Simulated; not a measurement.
# Nb7Si4C4, a composed functional: a self-consistent calculation at fixed positions

Program: an electronic-structure code (development build), plane waves with its own PAW datasets. The cell is a known structure type with other elements put in, then strained and with its atoms displaced. It was generated, and needn't be a real material.

## Input

Lengths are in Å, energies in eV and positions fractional. Keys for the starting density, mixing and convergence are left out.

```yaml
crystal:
  lattice:
    - [0.052771, 3.411155, -0.083835]
    - [3.421796, 0.051745, 0.109077]
    - [1.179449, 2.151861, -17.342209]
  atoms:
    - { symbol: Nb, position: [0.701642, 0.615773, 0.695643] }
    - { symbol: Nb, position: [0.325767, 0.388282, 0.30002] }
    - { symbol: Si, position: [0.593956, 0.551683, 0.892207] }
    - { symbol: Si, position: [0.423738, 0.466449, 0.108913] }
    - { symbol: Nb, position: [0.21391, 0.177164, 0.577167] }
    - { symbol: Nb, position: [0.758394, 0.773659, 0.421597] }
    - { symbol: Si, position: [0.526124, 0.036472, 0.946455] }
    - { symbol: Si, position: [0.51648, 0.894405, 0.04891] }
    - { symbol: C, position: [0.199663, 0.173218, 0.700382] }
    - { symbol: C, position: [0.816792, 0.883688, 0.298251] }
    - { symbol: Nb, position: [0.074255, 0.109099, 0.834228] }
    - { symbol: Nb, position: [0.9122, 0.900398, 0.165213] }
    - { symbol: Nb, position: [0.961098, 0.488401, 0.009543] }
    - { symbol: C, position: [0.685578, 0.789282, 0.572334] }
    - { symbol: C, position: [0.273296, 0.345074, 0.435984] }
kpoints:
  mp_grid: { grid: [5, 5, 1], shift: [0.5, 0.5, 0.0] }
magnetization:
  spin_polarized: false
scf:
  occupations: { method: fermi_dirac, width: 0.0157 }
  lower_state_search: "off"
hamiltonian:
  pseudopotentials: { kind: paw }
  xc: { exchange: rpbe, correlation: pbe }
basis:
  ecutwfc: 420
```

## Result

- Free energy: -35469.1550 eV per cell, -2364.6103 eV per atom (its zero depends on the PAW datasets)
- Energy extrapolated to zero smearing: -35469.1514 eV per cell
- Valence electrons: 123
- k-points at the start of the run: 13
- Spin: not polarised

Electrons near each atom are the smooth valence density's integral over a sphere (radii in Å: Nb 1.40, Si 1.40, C 1.06). The spheres may overlap, only waves up to 11 Å⁻¹ are summed, and the values aren't ionic charges.

| Atom | Electrons |
|---|---|
| Nb 1 | 11.27 |
| Nb 2 | 11.18 |
| Si 3 | 4.77 |
| Si 4 | 4.96 |
| Nb 5 | 11.44 |
| Nb 6 | 11.29 |
| Si 7 | 5.36 |
| Si 8 | 5.83 |
| C 9 | 3.78 |
| C 10 | 3.76 |
| Nb 11 | 11.61 |
| Nb 12 | 11.60 |
| Nb 13 | 12.37 |
| C 14 | 3.78 |
| C 15 | 3.67 |

Long-wave Fourier components of the smooth valence density, as its integral over the cell times exp(-iG·r), in electrons:

| h k l | d, Å | Re | Im |
|---|---|---|---|
| 0 0 1 | 17.312 | -1.27 | -0.67 |
| 0 0 2 | 8.656 | 0.45 | -2.06 |
| 0 0 3 | 5.771 | 8.90 | -0.95 |
| 0 0 4 | 4.328 | -4.63 | -1.96 |
| 0 0 5 | 3.462 | 5.74 | -3.64 |
| 0 1 0 | 3.421 | -0.50 | 0.61 |
| 1 0 1 | 3.407 | 12.0 | 3.71 |
| 0 1 1 | 3.377 | 5.58 | 1.00 |
| 1 0 0 | 3.374 | 12.1 | 3.55 |
| 0 1 -1 | 3.334 | -8.93 | -2.63 |
| 1 0 2 | 3.313 | 3.43 | 0.03 |
| 1 0 -1 | 3.224 | 7.95 | 1.40 |
| 0 1 2 | 3.218 | -0.15 | -0.82 |
| 0 1 -2 | 3.145 | -6.98 | 2.85 |

This state isn't known to be the ground state.
